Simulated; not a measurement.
# HfHg, PBE: a self-consistent calculation at fixed positions

Program: an electronic-structure code (development build), plane waves with its own PAW datasets. The cell is a known structure type with other elements put in, then strained and with its atoms displaced. It was generated, and needn't be a real material.

## Input

Lengths are in Å, energies in eV and positions fractional. Keys for the starting density, mixing and convergence are left out.

```yaml
crystal:
  lattice:
    - [-0.065687, 2.68878, 2.666275]
    - [2.707549, -0.023853, 2.624441]
    - [2.741635, 2.681032, -0.057939]
  atoms:
    - { symbol: Hf, position: [0.489572, 0.505558, 0.511125] }
    - { symbol: Hg, position: [0.992816, 0.99729, 0.024501] }
kpoints:
  mp_grid: { grid: [6, 6, 6], shift: [0.0, 0.5, 0.5] }
magnetization:
  spin_polarized: false
scf:
  occupations: { method: fermi_dirac }
  lower_state_search: "off"
hamiltonian:
  pseudopotentials: { kind: paw }
  xc: pbe
basis:
  ecutwfc: 420
```

## Result

- Free energy: -29533.4818 eV per cell, -14766.7409 eV per atom (its zero depends on the PAW datasets)
- Energy extrapolated to zero smearing: -29533.4431 eV per cell
- Valence electrons: 46
- k-points at the start of the run: 108
- Spin: not polarised

Electrons near each atom are the smooth valence density's integral over a sphere (radii in Å: Hf 1.40, Hg 1.40). The spheres may overlap, only waves up to 11 Å⁻¹ are summed, and the values aren't ionic charges.

| Atom | Electrons |
|---|---|
| Hf 1 | 24.11 |
| Hg 2 | 19.12 |

Long-wave Fourier components of the smooth valence density, as its integral over the cell times exp(-iG·r), in electrons:

| h k l | d, Å | Re | Im |
|---|---|---|---|
| 1 0 0 | 3.171 | -4.92 | -0.59 |
| 0 0 1 | 3.160 | -5.05 | -0.75 |
| 0 1 0 | 3.107 | -4.91 | 0.84 |
| 1 1 1 | 3.071 | -4.95 | -0.48 |
| 0 1 1 | 2.756 | 27.7 | -3.28 |
| 1 0 1 | 2.697 | 27.2 | -1.30 |
| 1 1 0 | 2.673 | 27.1 | 1.18 |
| 1 0 -1 | 1.955 | 19.0 | 3.06 |
| 1 -1 0 | 1.939 | 18.9 | 1.38 |
| 1 1 2 | 1.916 | 18.4 | -3.00 |
| 0 1 -1 | 1.904 | 18.4 | 1.60 |
| 2 1 1 | 1.892 | 18.3 | -0.03 |
| 1 2 1 | 1.884 | 18.2 | -1.36 |
| 1 -1 -1 | 1.675 | -4.02 | -0.63 |

This state isn't known to be the ground state.
